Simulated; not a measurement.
# TmSe, PBE +U: a self-consistent calculation at fixed positions

Program: an electronic-structure code (development build), plane waves with its own PAW datasets. The cell is a crystal's, with a point defect. It was generated, and needn't be a real material.

## Input

Lengths are in Å, energies in eV and positions fractional. Keys for the starting density, mixing and convergence are left out.

```yaml
crystal:
  lattice:
    - [0.02335, 2.855951, 2.829988]
    - [2.759098, 0.026022, 2.827316]
    - [2.780066, 2.874247, 0.005054]
  atoms:
    - { symbol: Tm, position: [0.997698, 0.028746, 0.017374] }
    - { symbol: Se, position: [0.494977, 0.508211, 0.462863] }
kpoints:
  mp_grid: { grid: [6, 6, 6], shift: [0.0, 0.5, 0.0] }
magnetization:
  spin_polarized: true
scf:
  occupations: { method: fermi_dirac, width: 0.1256 }
hamiltonian:
  pseudopotentials: { kind: paw }
  xc: pbe
  hubbard:
    projectors: all-electron-ortho-atomic
    sites: [{ species: Tm, l: f, u_eff: 4.31 }]
basis:
  ecutwfc: 420
```

## Result

- Free energy: -18383.6194 eV per cell, -9191.8097 eV per atom (its zero depends on the PAW datasets)
- Energy extrapolated to zero smearing: -18383.6047 eV per cell
- Valence electrons: 39
- k-points at the start of the run: 108
- Spin: collinear
- Total spin moment of the cell: about 1.0 μB

Electrons near each atom are the smooth valence density's integral over a sphere (radii in Å: Tm 1.40, Se 1.40). The spheres may overlap, only waves up to 11 Å⁻¹ are summed, and the values aren't ionic charges. The spin moments are the program's own, from other spheres that don't overlap.

| Atom | Electrons | Spin moment, μB |
|---|---|---|
| Tm 1 | 21.06 | 1.06 |
| Se 2 | 15.31 | 0.00 |

Eigenvalues of the Hubbard occupation matrices (spin up; spin down):

- Tm 1 4f: 0.99 0.99 0.99 0.99 0.99 0.99 1.00; 0.00 0.97 0.97 0.97 0.99 0.99 0.99

Long-wave Fourier components of the smooth valence density, as the integral over the cell of the density times exp(-iG·r), in electrons:

| h k l | d, Å | Re | Im |
|---|---|---|---|
| 1 1 1 | 3.267 | 4.71 | -6.99 |
| 0 0 1 | 3.259 | 5.28 | -4.50 |
| 1 0 0 | 3.231 | 5.05 | -0.12 |
| 0 1 0 | 3.227 | 4.79 | -2.38 |
| 1 0 1 | 2.852 | 25.6 | 1.33 |
| 1 1 0 | 2.826 | 25.7 | -2.74 |
| 0 1 1 | 2.758 | 24.6 | -2.42 |
| 2 1 1 | 2.010 | 18.9 | -1.14 |
| 0 1 -1 | 2.005 | 19.2 | -3.03 |
| 1 1 2 | 1.998 | 17.8 | -1.03 |
| 1 2 1 | 1.974 | 17.9 | -3.84 |
| 1 0 -1 | 1.973 | 18.9 | -0.12 |
| 1 -1 0 | 1.967 | 18.9 | 2.85 |
| 2 1 2 | 1.722 | 3.44 | -6.64 |

This state isn't known to be the ground state. An open f shell has many self-consistent states, and a run often ends in a higher one.
